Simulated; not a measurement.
# Bi2BOBr2, PBE: a self-consistent calculation at fixed positions

Program: an electronic-structure code (development build), plane waves with its own PAW datasets. The cell is a crystal's, with a point defect. It was generated, and needn't be a real material.

## Input

Lengths are in Å, energies in eV and positions fractional. Keys for the starting density, mixing and convergence are left out.

```yaml
crystal:
  lattice:
    - [3.9761, 0.001082, -0.017319]
    - [0.001082, 3.913199, -0.043932]
    - [-0.035831, -0.090889, 7.908424]
  atoms:
    - { symbol: Bi, position: [0.051583, 0.49461, 0.183651] }
    - { symbol: Bi, position: [0.49787, 0.983867, 0.861429] }
    - { symbol: B, position: [0.035276, 0.99143, 0.026658] }
    - { symbol: O, position: [0.521049, 0.503882, 0.988991] }
    - { symbol: Br, position: [0.964305, 0.506451, 0.656544] }
    - { symbol: Br, position: [0.462036, 0.020722, 0.344247] }
kpoints:
  mp_grid: { grid: [5, 5, 3], shift: [0.0, 0.5, 0.0] }
magnetization:
  spin_polarized: false
scf:
  occupations: { method: fermi_dirac }
  lower_state_search: "off"
hamiltonian:
  pseudopotentials: { kind: paw }
  xc: pbe
basis:
  ecutwfc: 420
```

## Result

- Free energy: -31079.5531 eV per cell, -5179.9255 eV per atom (its zero depends on the PAW datasets)
- Energy extrapolated to zero smearing: -31079.5023 eV per cell
- Valence electrons: 53
- k-points at the start of the run: 38
- Spin: not polarised

Electrons near each atom are the smooth valence density's integral over a sphere (radii in Å: Bi 1.40, B 1.15, O 0.95, Br 1.40). The spheres may overlap, only waves up to 11 Å⁻¹ are summed, and the values aren't ionic charges.

| Atom | Electrons |
|---|---|
| Bi 1 | 12.83 |
| Bi 2 | 12.89 |
| B 3 | 2.75 |
| O 4 | 5.64 |
| Br 5 | 6.04 |
| Br 6 | 6.11 |

Long-wave Fourier components of the smooth valence density, as its integral over the cell times exp(-iG·r), in electrons:

| h k l | d, Å | Re | Im |
|---|---|---|---|
| 0 0 1 | 7.907 | 15.5 | -1.97 |
| 1 0 0 | 3.976 | -3.53 | -3.10 |
| 0 0 2 | 3.953 | -4.70 | 2.45 |
| 0 1 0 | 3.912 | -3.18 | 0.51 |
| 1 0 -1 | 3.565 | -1.41 | 8.59 |
| 1 0 1 | 3.540 | -9.62 | -10.5 |
| 0 1 -1 | 3.539 | 0.52 | -7.66 |
| 0 1 1 | 3.475 | -2.49 | 9.29 |
| 1 0 -2 | 2.816 | -5.81 | 19.7 |
| 0 1 -2 | 2.813 | 1.06 | -15.9 |
| 1 0 2 | 2.791 | -7.19 | -15.8 |
| 1 1 0 | 2.789 | -13.6 | -0.35 |
| 1 -1 0 | 2.788 | -13.3 | 0.81 |
| 0 1 2 | 2.750 | 0.00 | 16.0 |

This state isn't known to be the ground state.
